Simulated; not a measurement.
# Hg2Zn4, r2SCAN: a self-consistent calculation at fixed positions

Program: an electronic-structure code (development build), plane waves with its own PAW datasets. The cell is a known structure type with other elements put in, at an estimated volume. It was generated, and needn't be a real material.

## Input

Lengths are in Å, energies in eV and positions fractional. Keys for the starting density, mixing and convergence are left out.

```yaml
crystal:
  lattice:
    - [0.0, 3.882912, 3.882912]
    - [3.882912, 0.0, 3.882912]
    - [3.882912, 3.882912, 0.0]
  atoms:
    - { symbol: Hg, position: [0.0, 0.0, 0.0] }
    - { symbol: Hg, position: [0.25, 0.25, 0.25] }
    - { symbol: Zn, position: [0.625, 0.625, 0.625] }
    - { symbol: Zn, position: [0.125, 0.625, 0.625] }
    - { symbol: Zn, position: [0.625, 0.625, 0.125] }
    - { symbol: Zn, position: [0.625, 0.125, 0.625] }
kpoints:
  mp_grid: { grid: [4, 4, 4], shift: [0.0, 0.0, 0.0] }
magnetization:
  spin_polarized: false
scf:
  occupations: { method: gaussian, width: 0.2798 }
  lower_state_search: "off"
hamiltonian:
  pseudopotentials: { kind: paw }
  xc: r2scan
basis:
  ecutwfc: 500
```

## Result

- Free energy: -40957.0177 eV per cell, -6826.1696 eV per atom (its zero depends on the PAW datasets)
- Energy extrapolated to zero smearing: -40956.9406 eV per cell
- Valence electrons: 88
- k-points at the start of the run: 8
- Spin: not polarised

Electrons near each atom are the smooth valence density's integral over a sphere (radii in Å: Hg 1.40, Zn 1.40). The spheres may overlap, only waves up to 11 Å⁻¹ are summed, and the values aren't ionic charges.

| Atom | Electrons |
|---|---|
| Hg 1 | 18.52 |
| Hg 2 | 18.52 |
| Zn 3 | 11.12 |
| Zn 4 | 11.12 |
| Zn 5 | 11.12 |
| Zn 6 | 11.12 |

Long-wave Fourier components of the smooth valence density, as its integral over the cell times exp(-iG·r), in electrons:

| h k l | d, Å | Re | Im |
|---|---|---|---|
| 0 1 0 | 4.484 | 1.83 | -1.83 |
| 1 0 0 | 4.484 | 1.83 | -1.83 |
| 0 0 1 | 4.484 | 1.83 | -1.83 |
| 1 1 1 | 4.484 | 1.83 | 1.83 |
| 1 -1 0 | 2.746 | 23.2 | 0.00 |
| 1 2 1 | 2.746 | 23.2 | 0.00 |
| 2 1 1 | 2.746 | 23.2 | 0.00 |
| 0 1 -1 | 2.746 | 23.2 | 0.00 |
| 1 0 -1 | 2.746 | 23.2 | 0.00 |
| 1 1 2 | 2.746 | 23.2 | 0.00 |
| 0 2 1 | 2.341 | 19.8 | 19.8 |
| 1 2 0 | 2.341 | 19.8 | 19.8 |
| 1 -1 1 | 2.341 | 19.8 | -19.8 |
| 1 -1 -1 | 2.341 | 19.8 | 19.8 |

This state isn't known to be the ground state.
